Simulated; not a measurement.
# Ga4O8Mg2, a composed functional: a self-consistent calculation at fixed positions

Program: an electronic-structure code (development build), plane waves with its own PAW datasets. The cell is a known structure type with other elements put in, at an estimated volume. It was generated, and needn't be a real material.

## Input

Lengths are in Å, energies in eV and positions fractional. Keys for the starting density, mixing and convergence are left out.

```yaml
crystal:
  lattice:
    - [0.0, 4.131798, 4.131798]
    - [4.131798, 0.0, 4.131798]
    - [4.131798, 4.131798, 0.0]
  atoms:
    - { symbol: Ga, position: [0.625, 0.625, 0.625] }
    - { symbol: Ga, position: [0.125, 0.625, 0.625] }
    - { symbol: Ga, position: [0.625, 0.625, 0.125] }
    - { symbol: Ga, position: [0.625, 0.125, 0.625] }
    - { symbol: O, position: [0.361, 0.361, 0.361] }
    - { symbol: O, position: [0.333, 0.889, 0.889] }
    - { symbol: O, position: [0.361, 0.361, 0.917] }
    - { symbol: O, position: [0.889, 0.333, 0.889] }
    - { symbol: O, position: [0.917, 0.361, 0.361] }
    - { symbol: O, position: [0.889, 0.889, 0.889] }
    - { symbol: O, position: [0.361, 0.917, 0.361] }
    - { symbol: O, position: [0.889, 0.889, 0.333] }
    - { symbol: Mg, position: [0.0, 0.0, 0.0] }
    - { symbol: Mg, position: [0.25, 0.25, 0.25] }
kpoints:
  mp_grid: { grid: [4, 4, 4], shift: [0.0, 0.0, 0.0] }
magnetization:
  spin_polarized: false
scf:
  occupations: { method: cold, width: 0.1066 }
  lower_state_search: "off"
hamiltonian:
  pseudopotentials: { kind: paw }
  xc: { exchange: { b88: 0.59, pbe: 0.41 }, correlation: lda }
basis:
  ecutwfc: 420
```

## Result

- Free energy: -23768.3812 eV per cell, -1697.7415 eV per atom (its zero depends on the PAW datasets)
- Energy extrapolated to zero smearing: -23768.3812 eV per cell
- Valence electrons: 120
- k-points at the start of the run: 8
- Spin: not polarised

Electrons near each atom are the smooth valence density's integral over a sphere (radii in Å: Ga 1.40, O 0.95, Mg 1.40). The spheres may overlap, only waves up to 11 Å⁻¹ are summed, and the values aren't ionic charges.

| Atom | Electrons |
|---|---|
| Ga 1 | 12.02 |
| Ga 2 | 12.02 |
| Ga 3 | 12.02 |
| Ga 4 | 12.02 |
| O 5 | 5.79 |
| O 6 | 5.79 |
| O 7 | 5.79 |
| O 8 | 5.79 |
| O 9 | 5.79 |
| O 10 | 5.79 |
| O 11 | 5.79 |
| O 12 | 5.79 |
| Mg 13 | 14.29 |
| Mg 14 | 14.29 |

Long-wave Fourier components of the smooth valence density, as its integral over the cell times exp(-iG·r), in electrons:

| h k l | d, Å | Re | Im |
|---|---|---|---|
| 0 0 1 | 4.771 | -2.78 | 2.78 |
| 0 1 0 | 4.771 | -2.78 | 2.78 |
| 1 0 0 | 4.771 | -2.78 | 2.78 |
| 1 1 1 | 4.771 | -2.78 | -2.78 |
| 0 1 -1 | 2.922 | 15.1 | 0.00 |
| 1 0 -1 | 2.922 | 15.1 | 0.00 |
| 1 1 2 | 2.922 | 15.1 | 0.00 |
| 1 2 1 | 2.922 | 15.1 | 0.00 |
| 1 -1 0 | 2.922 | 15.1 | 0.00 |
| 2 1 1 | 2.922 | 15.1 | 0.00 |
| 0 1 2 | 2.492 | 19.1 | 19.1 |
| 0 2 1 | 2.492 | 19.1 | 19.1 |
| 1 0 2 | 2.492 | 19.1 | 19.1 |
| 1 1 -1 | 2.492 | 19.1 | -19.1 |

This state isn't known to be the ground state.
